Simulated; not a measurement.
# Ga4Ti2Er, PBE: a self-consistent calculation at fixed positions

Program: an electronic-structure code (development build), plane waves with its own PAW datasets. The cell matches entry 1524446 of the Crystallography Open Database, at 1.011 times its volume per atom.

## Input

Lengths are in Å, energies in eV and positions fractional. Keys for the starting density, mixing and convergence are left out.

```yaml
crystal:
  lattice:
    - [-3.36574633, 3.36574633, 2.74539702]
    - [3.36574633, -3.36574633, 2.74539702]
    - [3.36574633, 3.36574633, -2.74539702]
  atoms:
    - { symbol: Ga, position: [0.3, 0.3, 0.6] }
    - { symbol: Ga, position: [0.3, 0.7, 0.0] }
    - { symbol: Ga, position: [0.7, 0.7, 0.4] }
    - { symbol: Ga, position: [0.7, 0.3, 0.0] }
    - { symbol: Ti, position: [0.75, 0.25, 0.5] }
    - { symbol: Ti, position: [0.25, 0.75, 0.5] }
    - { symbol: Er, position: [0.0, 0.0, 0.0] }
kpoints:
  mp_grid: { grid: [4, 4, 4], shift: [0.5, 0.5, 0.5] }
magnetization:
  spin_polarized: true
scf:
  occupations: { method: fermi_dirac }
hamiltonian:
  pseudopotentials: { kind: paw }
  xc: pbe
basis:
  ecutwfc: 420
```

## Result

- Free energy: -32222.2855 eV per cell, -4603.1836 eV per atom (its zero depends on the PAW datasets)
- Energy extrapolated to zero smearing: -32222.1393 eV per cell
- Valence electrons: 98
- k-points at the start of the run: 32 (the crystal's symmetry wasn't imposed)
- Spin: collinear
- Total spin moment of the cell: about 2.7 μB

Electrons near each atom are the smooth valence density's integral over a sphere (radii in Å: Ga 1.40, Ti 1.40, Er 1.40). The spheres may overlap, only waves up to 11 Å⁻¹ are summed, and the values aren't ionic charges. The spin moments are the program's own, from other spheres that don't overlap.

| Atom | Electrons | Spin moment, μB |
|---|---|---|
| Ga 1 | 12.22 | 0.00 |
| Ga 2 | 12.22 | 0.00 |
| Ga 3 | 12.22 | 0.00 |
| Ga 4 | 12.22 | 0.00 |
| Ti 5 | 10.89 | 0.03 |
| Ti 6 | 10.89 | 0.03 |
| Er 7 | 19.89 | 2.60 |

Long-wave Fourier components of the smooth valence density, as its integral over the cell times exp(-iG·r), in electrons:

| h k l | d, Å | Re | Im |
|---|---|---|---|
| 0 0 1 | 4.760 | 3.03 | 0.00 |
| 1 -1 0 | 4.760 | 3.03 | 0.00 |
| 0 1 0 | 4.255 | 4.28 | 0.00 |
| 0 1 -1 | 4.255 | 4.28 | 0.00 |
| 1 0 0 | 4.255 | 4.28 | 0.00 |
| 1 0 -1 | 4.255 | 4.28 | 0.00 |
| 1 -1 -1 | 3.366 | 0.13 | 0.00 |
| 1 -1 1 | 3.366 | 0.13 | 0.00 |
| 1 1 -1 | 2.745 | 35.0 | 0.00 |
| 0 1 1 | 2.640 | 21.6 | 0.00 |
| 0 1 -2 | 2.640 | 21.6 | 0.00 |
| 1 0 1 | 2.640 | 21.6 | 0.00 |
| 1 0 -2 | 2.640 | 21.6 | 0.00 |
| 1 -2 0 | 2.640 | 21.6 | 0.00 |

This state isn't known to be the ground state. An open f shell has many self-consistent states, and a run often ends in a higher one.
